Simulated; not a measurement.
# HfO2H2, a composed functional: a self-consistent calculation at fixed positions

Program: an electronic-structure code (development build), plane waves with its own PAW datasets. The cell is a known structure type with other elements put in, then strained and with its atoms displaced. It was generated, and needn't be a real material.

## Input

Lengths are in Å, energies in eV and positions fractional. Keys for the starting density, mixing and convergence are left out.

```yaml
crystal:
  lattice:
    - [1.702739, 2.898309, -0.004534]
    - [-1.729495, 2.913757, 0.031052]
    - [-0.049054, 0.021104, 4.70893]
  atoms:
    - { symbol: Hf, position: [0.01413, 0.027941, 0.002254] }
    - { symbol: O, position: [0.29992, 0.395852, 0.235121] }
    - { symbol: O, position: [0.689217, 0.613729, 0.756522] }
    - { symbol: H, position: [0.387482, 0.356514, 0.436537] }
    - { symbol: H, position: [0.685849, 0.67731, 0.582357] }
kpoints:
  mp_grid: { grid: [4, 4, 3], shift: [0, 0, 0] }
magnetization:
  spin_polarized: false
scf:
  occupations: { method: fermi_dirac, width: 0.0711 }
hamiltonian:
  pseudopotentials: { kind: paw }
  xc: { exchange: pbe, correlation: pbe, exx: { coeff: 0.225 } }
basis:
  ecutwfc: 420
```

## Result

The hybrid ran on the mesh above. Its free energy and density were then corrected to a 6×6×4 mesh, by adding the change that a PBE run showed between the two meshes.

- Free energy: -16885.7069 eV per cell, -3377.1414 eV per atom (its zero depends on the PAW datasets)
- Valence electrons: 40
- k-points at the start of the run: 26
- Spin: not polarised

Electrons near each atom are the smooth valence density's integral over a sphere (radii in Å: Hf 1.40, O 0.95, H 0.66). The spheres may overlap, only waves up to 11 Å⁻¹ are summed, and the values aren't ionic charges.

| Atom | Electrons |
|---|---|
| Hf 1 | 24.14 |
| O 2 | 5.93 |
| O 3 | 6.06 |
| H 4 | 1.02 |
| H 5 | 1.45 |

Long-wave Fourier components of the smooth valence density, as its integral over the cell times exp(-iG·r), in electrons:

| h k l | d, Å | Re | Im |
|---|---|---|---|
| 0 0 1 | 4.708 | 20.9 | -0.17 |
| 0 1 0 | 2.967 | 9.64 | -2.76 |
| 1 0 0 | 2.943 | 13.5 | -1.47 |
| 1 1 0 | 2.906 | 13.2 | -4.37 |
| 0 1 1 | 2.536 | 9.85 | -2.92 |
| 1 0 -1 | 2.511 | 23.1 | -1.19 |
| 0 1 -1 | 2.485 | 20.3 | -2.72 |
| 1 1 1 | 2.483 | 22.2 | -4.18 |
| 1 0 1 | 2.481 | 7.62 | -2.06 |
| 1 1 -1 | 2.463 | 6.96 | -3.50 |
| 0 0 2 | 2.354 | 7.40 | -0.89 |
| 0 1 2 | 1.865 | 15.1 | -2.22 |
| 1 0 -2 | 1.850 | 12.9 | -0.68 |
| 1 1 2 | 1.837 | 12.3 | -2.74 |

This state isn't known to be the ground state.
